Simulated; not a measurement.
# As8H24, LDA: a self-consistent calculation at fixed positions

Program: an electronic-structure code (development build), plane waves with its own PAW datasets. The cell is a slab in vacuum. It was generated, and needn't be a real material.

## Input

Lengths are in Å, energies in eV and positions fractional. Keys for the starting density, mixing and convergence are left out.

```yaml
crystal:
  lattice:
    - [6.608604, 0.0, 0.0]
    - [0.086777, -9.328505, 0.0]
    - [0.0, 0.0, 25.54227901]
  atoms:
    - { symbol: As, position: [0.755208, 0.699627, 0.48285841] }
    - { symbol: As, position: [0.765725, 0.194223, 0.66473679] }
    - { symbol: As, position: [0.749812, 0.19916, 0.48302269] }
    - { symbol: As, position: [0.757402, 0.695653, 0.66721842] }
    - { symbol: As, position: [0.249701, 0.956922, 0.3906473] }
    - { symbol: As, position: [0.246813, 0.449892, 0.57298947] }
    - { symbol: As, position: [0.258816, 0.454834, 0.39174499] }
    - { symbol: As, position: [0.261508, 0.941746, 0.57456092] }
    - { symbol: H, position: [0.812254, 0.704276, 0.38828514] }
    - { symbol: H, position: [0.823059, 0.196157, 0.57374616] }
    - { symbol: H, position: [0.009618, 0.045127, 0.44902328] }
    - { symbol: H, position: [0.009616, 0.5374, 0.63176039] }
    - { symbol: H, position: [0.179813, 0.704207, 0.38999018] }
    - { symbol: H, position: [0.187272, 0.1957, 0.57408302] }
    - { symbol: H, position: [0.996686, 0.36072, 0.33278158] }
    - { symbol: H, position: [0.002032, 0.857983, 0.51419035] }
    - { symbol: H, position: [0.000749, 0.29682, 0.35644792] }
    - { symbol: H, position: [0.005146, 0.790125, 0.5408461] }
    - { symbol: H, position: [0.497536, 0.29729, 0.42429326] }
    - { symbol: H, position: [0.511394, 0.792829, 0.60592936] }
    - { symbol: H, position: [0.998444, 0.110023, 0.42423352] }
    - { symbol: H, position: [0.012675, 0.606406, 0.60817951] }
    - { symbol: H, position: [0.500994, 0.111394, 0.35688683] }
    - { symbol: H, position: [0.507345, 0.607684, 0.54156544] }
    - { symbol: H, position: [0.692519, 0.698854, 0.39178067] }
    - { symbol: H, position: [0.681803, 0.192227, 0.57130933] }
    - { symbol: H, position: [0.493561, 0.045913, 0.33328272] }
    - { symbol: H, position: [0.502285, 0.542038, 0.51591529] }
    - { symbol: H, position: [0.324753, 0.700563, 0.3900383] }
    - { symbol: H, position: [0.320738, 0.196069, 0.57419586] }
    - { symbol: H, position: [0.507831, 0.360746, 0.44972106] }
    - { symbol: H, position: [0.509752, 0.851146, 0.63203419] }
kpoints:
  mp_grid: { grid: [3, 2, 1], shift: [0.5, 0.0, 0.0] }
magnetization:
  spin_polarized: false
scf:
  occupations: { method: fermi_dirac, width: 0.0476 }
  lower_state_search: "off"
hamiltonian:
  pseudopotentials: { kind: paw }
  xc: lda
efield:
  axis: 3
  dipole_correction: true
  amplitude: -0.067
basis:
  ecutwfc: 420
```

## Result

- Free energy: -38530.7877 eV per cell, -1204.0871 eV per atom (its zero depends on the PAW datasets)
- Energy extrapolated to zero smearing: -38530.6776 eV per cell
- Valence electrons: 144
- k-points at the start of the run: 4
- Spin: not polarised

Electrons near each atom are the smooth valence density's integral over a sphere (radii in Å: As 1.40, H 0.66). The spheres may overlap, only waves up to 11 Å⁻¹ are summed, and the values aren't ionic charges.

| Atom | Electrons |
|---|---|
| As 1 | 13.48 |
| As 2 | 13.44 |
| As 3 | 13.54 |
| As 4 | 13.48 |
| As 5 | 13.54 |
| As 6 | 13.51 |
| As 7 | 13.54 |
| As 8 | 13.51 |
| H 9 | 0.72 |
| H 10 | 0.59 |
| H 11 | 0.64 |
| H 12 | 0.63 |
| H 13 | 0.59 |
| H 14 | 0.63 |
| H 15 | 0.68 |
| H 16 | 0.60 |
| H 17 | 0.68 |
| H 18 | 0.61 |
| H 19 | 0.63 |
| H 20 | 0.65 |
| H 21 | 0.64 |
| H 22 | 0.63 |
| H 23 | 0.66 |
| H 24 | 0.63 |
| H 25 | 0.72 |
| H 26 | 0.59 |
| H 27 | 0.67 |
| H 28 | 0.62 |
| H 29 | 0.59 |
| H 30 | 0.64 |
| H 31 | 0.63 |
| H 32 | 0.65 |

Long-wave Fourier components of the smooth valence density, as its integral over the cell times exp(-iG·r), in electrons:

| h k l | d, Å | Re | Im |
|---|---|---|---|
| 0 0 1 | 25.542 | -114 | 14.9 |
| 0 0 2 | 12.771 | 45.7 | -12.1 |
| 0 1 0 | 9.329 | -0.03 | 0.53 |
| 0 1 1 | 8.762 | -1.68 | -0.79 |
| 0 1 -1 | 8.762 | 1.98 | -0.01 |
| 0 0 3 | 8.514 | 11.8 | -5.00 |
| 0 1 2 | 7.533 | 1.20 | 0.32 |
| 0 1 -2 | 7.533 | -2.02 | -0.11 |
| 1 0 0 | 6.608 | 0.95 | -0.05 |
| 1 0 1 | 6.398 | -25.4 | 6.34 |
| 1 0 -1 | 6.398 | 25.1 | 2.86 |
| 0 0 4 | 6.386 | -29.1 | 15.5 |
| 0 1 3 | 6.289 | 0.84 | 0.56 |
| 0 1 -3 | 6.289 | 0.36 | -0.15 |

This state isn't known to be the ground state.
